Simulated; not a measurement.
# Nb2P2, PBE +U: a self-consistent calculation at fixed positions

Program: an electronic-structure code (development build), plane waves with its own PAW datasets. The cell is a known structure type with other elements put in, at an estimated volume. It was generated, and needn't be a real material.

## Input

Lengths are in Å, energies in eV and positions fractional. Keys for the starting density, mixing and convergence are left out.

```yaml
crystal:
  lattice:
    - [5.23180144, 2.61590072, 2.61590072]
    - [2.61590072, 5.23180144, 2.61590072]
    - [2.61590072, 2.61590072, 5.23180144]
  atoms:
    - { symbol: Nb, position: [0.0, 0.0, 0.0], spin: 2.0 }
    - { symbol: Nb, position: [0.5, 0.5, 0.5], spin: 2.0 }
    - { symbol: P, position: [0.25, 0.25, 0.25] }
    - { symbol: P, position: [0.75, 0.75, 0.75] }
kpoints:
  mp_grid: { grid: [6, 6, 6], shift: [0.0, 0.0, 0.0] }
magnetization:
  spin_polarized: true
scf:
  occupations: { method: fermi_dirac, width: 0.0371 }
hamiltonian:
  pseudopotentials: { kind: paw }
  xc: pbe
  hubbard:
    projectors: all-electron-ortho-atomic
    sites: [{ species: Nb, l: d, u_eff: 1.94 }]
basis:
  ecutwfc: 420
```

## Result

- Free energy: -10613.4440 eV per cell, -2653.3610 eV per atom (its zero depends on the PAW datasets)
- Energy extrapolated to zero smearing: -10613.4384 eV per cell
- Valence electrons: 36
- k-points at the start of the run: 112 (the crystal's symmetry wasn't imposed)
- Spin: collinear
- Total spin moment of the cell: about 1.2 μB

Electrons near each atom are the smooth valence density's integral over a sphere (radii in Å: Nb 1.40, P 1.39). The spheres may overlap, only waves up to 11 Å⁻¹ are summed, and the values aren't ionic charges. The spin moments are the program's own, from other spheres that don't overlap.

| Atom | Electrons | Spin moment, μB |
|---|---|---|
| Nb 1 | 11.24 | 0.08 |
| Nb 2 | 11.26 | 0.79 |
| P 3 | 4.84 | -0.03 |
| P 4 | 4.84 | -0.03 |

Long-wave Fourier components of the smooth valence density, as its integral over the cell times exp(-iG·r), in electrons:

| h k l | d, Å | Re | Im |
|---|---|---|---|
| 1 0 1 | 3.021 | 9.91 | 0.00 |
| 1 1 0 | 3.021 | 9.91 | 0.00 |
| 2 2 2 | 3.021 | 9.92 | 0.00 |
| 0 1 1 | 3.021 | 9.91 | 0.00 |
| 1 1 2 | 2.616 | 13.8 | 0.00 |
| 1 2 1 | 2.616 | 13.8 | 0.00 |
| 2 1 1 | 2.616 | 13.8 | 0.00 |
| 3 3 3 | 2.014 | -0.06 | 0.00 |
| 2 2 3 | 2.014 | -0.02 | 0.00 |
| 3 2 2 | 2.014 | -0.02 | 0.00 |
| 2 3 2 | 2.014 | -0.02 | 0.00 |
| 3 3 2 | 1.850 | 6.57 | 0.00 |
| 0 1 -1 | 1.850 | 6.56 | 0.00 |
| 1 0 -1 | 1.850 | 6.56 | 0.00 |

This state isn't known to be the ground state.
